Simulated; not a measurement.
# Sr4F16Cu4, r2SCAN: a self-consistent calculation at fixed positions

Program: an electronic-structure code (development build), plane waves with its own PAW datasets. The cell is a slab in vacuum. It was generated, and needn't be a real material.

## Input

Lengths are in Å, energies in eV and positions fractional. Keys for the starting density, mixing and convergence are left out.

```yaml
crystal:
  lattice:
    - [5.692365, 0.0, 0.0]
    - [2.533248, -6.33589, 0.0]
    - [0.0, 0.0, 25.52063555]
  atoms:
    - { symbol: Sr, position: [0.261975, 0.439226, 0.34177637], spin: 0.0 }
    - { symbol: Sr, position: [0.481288, 0.040092, 0.528024], spin: 0.0 }
    - { symbol: Sr, position: [0.910602, 0.239639, 0.43697156], spin: 0.0 }
    - { symbol: Sr, position: [0.219695, 0.797691, 0.62037821], spin: 0.0 }
    - { symbol: F, position: [0.901028, 0.615683, 0.38815711], spin: 0.0 }
    - { symbol: F, position: [0.180997, 0.142879, 0.57161734], spin: 0.0 }
    - { symbol: F, position: [0.449293, 0.53285, 0.42815265], spin: 0.0 }
    - { symbol: F, position: [0.68756, 0.080067, 0.6076754], spin: 0.0 }
    - { symbol: F, position: [0.479201, 0.732961, 0.33306381], spin: 0.0 }
    - { symbol: F, position: [0.773147, 0.297643, 0.51089566], spin: 0.0 }
    - { symbol: F, position: [0.199625, 0.367227, 0.47750298], spin: 0.0 }
    - { symbol: F, position: [0.433971, 0.935303, 0.6669362], spin: 0.0 }
    - { symbol: F, position: [0.796461, 0.184545, 0.34492404], spin: 0.0 }
    - { symbol: F, position: [0.0572, 0.735925, 0.53383622], spin: 0.0 }
    - { symbol: F, position: [0.280104, 0.102876, 0.37819801], spin: 0.0 }
    - { symbol: F, position: [0.567382, 0.64286, 0.55882879], spin: 0.0 }
    - { symbol: F, position: [0.236771, 0.880398, 0.47040629], spin: 0.0 }
    - { symbol: F, position: [0.520597, 0.451254, 0.66143395], spin: 0.0 }
    - { symbol: F, position: [0.727041, 0.956792, 0.43628317], spin: 0.0 }
    - { symbol: F, position: [0.989163, 0.531642, 0.63242229], spin: 0.0 }
    - { symbol: Cu, position: [0.611754, 0.831038, 0.38343231], spin: 1.0 }
    - { symbol: Cu, position: [0.825696, 0.428404, 0.57559026], spin: -1.0 }
    - { symbol: Cu, position: [0.224787, 0.601922, 0.47761675], spin: 1.0 }
    - { symbol: Cu, position: [0.496884, 0.210007, 0.66395011], spin: -1.0 }
kpoints:
  mp_grid: { grid: [4, 3, 1], shift: [0.5, 0.0, 0.0] }
magnetization:
  spin_polarized: true
scf:
  occupations: { method: fermi_dirac, width: 0.0242 }
hamiltonian:
  pseudopotentials: { kind: paw }
  xc: r2scan
efield:
  axis: 3
  dipole_correction: true
basis:
  ecutwfc: 500
```

## Result

- Free energy: -53718.4361 eV per cell, -2238.2682 eV per atom (its zero depends on the PAW datasets)
- Energy extrapolated to zero smearing: -53718.4280 eV per cell
- Valence electrons: 228
- k-points at the start of the run: 6
- Spin: collinear

Electrons near each atom are the smooth valence density's integral over a sphere (radii in Å: Sr 1.40, F 0.96, Cu 1.40). The spheres may overlap, only waves up to 11 Å⁻¹ are summed, and the values aren't ionic charges. The spin moments are the program's own, from other spheres that don't overlap.

| Atom | Electrons | Spin moment, μB |
|---|---|---|
| Sr 1 | 7.95 | 0.00 |
| Sr 2 | 8.30 | 0.00 |
| Sr 3 | 8.23 | 0.00 |
| Sr 4 | 8.08 | 0.00 |
| F 5 | 6.81 | 0.06 |
| F 6 | 6.82 | -0.03 |
| F 7 | 6.80 | 0.06 |
| F 8 | 6.75 | -0.09 |
| F 9 | 6.77 | 0.06 |
| F 10 | 6.80 | -0.06 |
| F 11 | 6.88 | 0.05 |
| F 12 | 6.74 | -0.03 |
| F 13 | 6.68 | -0.01 |
| F 14 | 6.77 | 0.04 |
| F 15 | 6.73 | 0.04 |
| F 16 | 6.82 | -0.08 |
| F 17 | 6.74 | 0.05 |
| F 18 | 6.79 | -0.06 |
| F 19 | 6.76 | 0.05 |
| F 20 | 6.68 | -0.07 |
| Cu 21 | 19.55 | 0.71 |
| Cu 22 | 18.97 | -0.72 |
| Cu 23 | 20.38 | 0.63 |
| Cu 24 | 19.17 | -0.57 |

Long-wave Fourier components of the smooth valence density, as the integral over the cell of the density times exp(-iG·r), in electrons:

| h k l | d, Å | Re | Im |
|---|---|---|---|
| 0 0 1 | 25.521 | -179 | 5.74 |
| 0 0 2 | 12.760 | 68.7 | -3.76 |
| 0 0 3 | 8.507 | 24.2 | -4.63 |
| 0 0 4 | 6.380 | -47.9 | 10.2 |
| 0 1 0 | 6.336 | -14.2 | -1.31 |
| 0 1 1 | 6.149 | 35.9 | -4.71 |
| 0 1 -1 | 6.149 | -6.65 | -0.62 |
| 0 1 2 | 5.675 | -42.2 | 16.0 |
| 0 1 -2 | 5.675 | 11.8 | 3.17 |
| 1 0 0 | 5.285 | -29.5 | -1.94 |
| 1 0 1 | 5.176 | 12.7 | -4.78 |
| 1 0 -1 | 5.176 | 12.3 | 10.8 |
| 0 0 5 | 5.104 | 14.5 | -5.87 |
| 1 1 0 | 5.094 | -8.69 | -0.10 |

This state isn't known to be the ground state.
